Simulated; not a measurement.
# AuPbNd, PBE: a self-consistent calculation at fixed positions

Program: an electronic-structure code (development build), plane waves with its own PAW datasets. The cell is a crystal's, with a point defect. It was generated, and needn't be a real material.

## Input

Lengths are in Å, energies in eV and positions fractional. Keys for the starting density, mixing and convergence are left out.

```yaml
crystal:
  lattice:
    - [0.074441, 3.428258, 3.457394]
    - [3.404823, 0.030995, 3.50084]
    - [3.46251, 3.529391, -0.026692]
  atoms:
    - { symbol: Au, position: [0.012694, 0.010539, 0.003398] }
    - { symbol: Pb, position: [0.253812, 0.252226, 0.237561] }
    - { symbol: Nd, position: [0.486793, 0.48789, 0.523664] }
kpoints:
  mp_grid: { grid: [5, 5, 5], shift: [0.0, 0.5, 0.5] }
magnetization:
  spin_polarized: false
scf:
  occupations: { method: fermi_dirac }
  lower_state_search: "off"
hamiltonian:
  pseudopotentials: { kind: paw }
  xc: pbe
basis:
  ecutwfc: 420
```

## Result

- Free energy: -32385.9032 eV per cell, -10795.3011 eV per atom (its zero depends on the PAW datasets)
- Energy extrapolated to zero smearing: -32385.5790 eV per cell
- Valence electrons: 47
- k-points at the start of the run: 63
- Spin: not polarised

Electrons near each atom are the smooth valence density's integral over a sphere (radii in Å: Au 1.40, Pb 1.40, Nd 1.40). The spheres may overlap, only waves up to 11 Å⁻¹ are summed, and the values aren't ionic charges.

| Atom | Electrons |
|---|---|
| Au 1 | 17.80 |
| Pb 2 | 12.31 |
| Nd 3 | 11.58 |

Long-wave Fourier components of the smooth valence density, as the integral over the cell of the density times exp(-iG·r), in electrons:

| h k l | d, Å | Re | Im |
|---|---|---|---|
| 0 0 1 | 4.055 | 6.48 | -8.65 |
| 1 1 1 | 4.015 | 5.03 | 7.13 |
| 0 1 0 | 3.964 | 5.45 | -11.2 |
| 1 0 0 | 3.899 | 5.34 | -11.3 |
| 1 1 0 | 3.492 | 12.0 | -0.38 |
| 1 0 1 | 3.461 | 12.1 | -2.30 |
| 0 1 1 | 3.394 | 11.9 | -2.21 |
| 0 1 -1 | 2.483 | 20.3 | 0.15 |
| 1 1 2 | 2.471 | 20.1 | -1.79 |
| 1 2 1 | 2.441 | 19.8 | -1.61 |
| 2 1 1 | 2.433 | 19.7 | -1.74 |
| 1 0 -1 | 2.427 | 19.7 | -0.01 |
| 1 -1 0 | 2.378 | 19.3 | -0.14 |
| 1 0 2 | 2.118 | 3.39 | 4.42 |

This state isn't known to be the ground state. Spin polarisation was switched off, and a magnetic state may lie much lower.
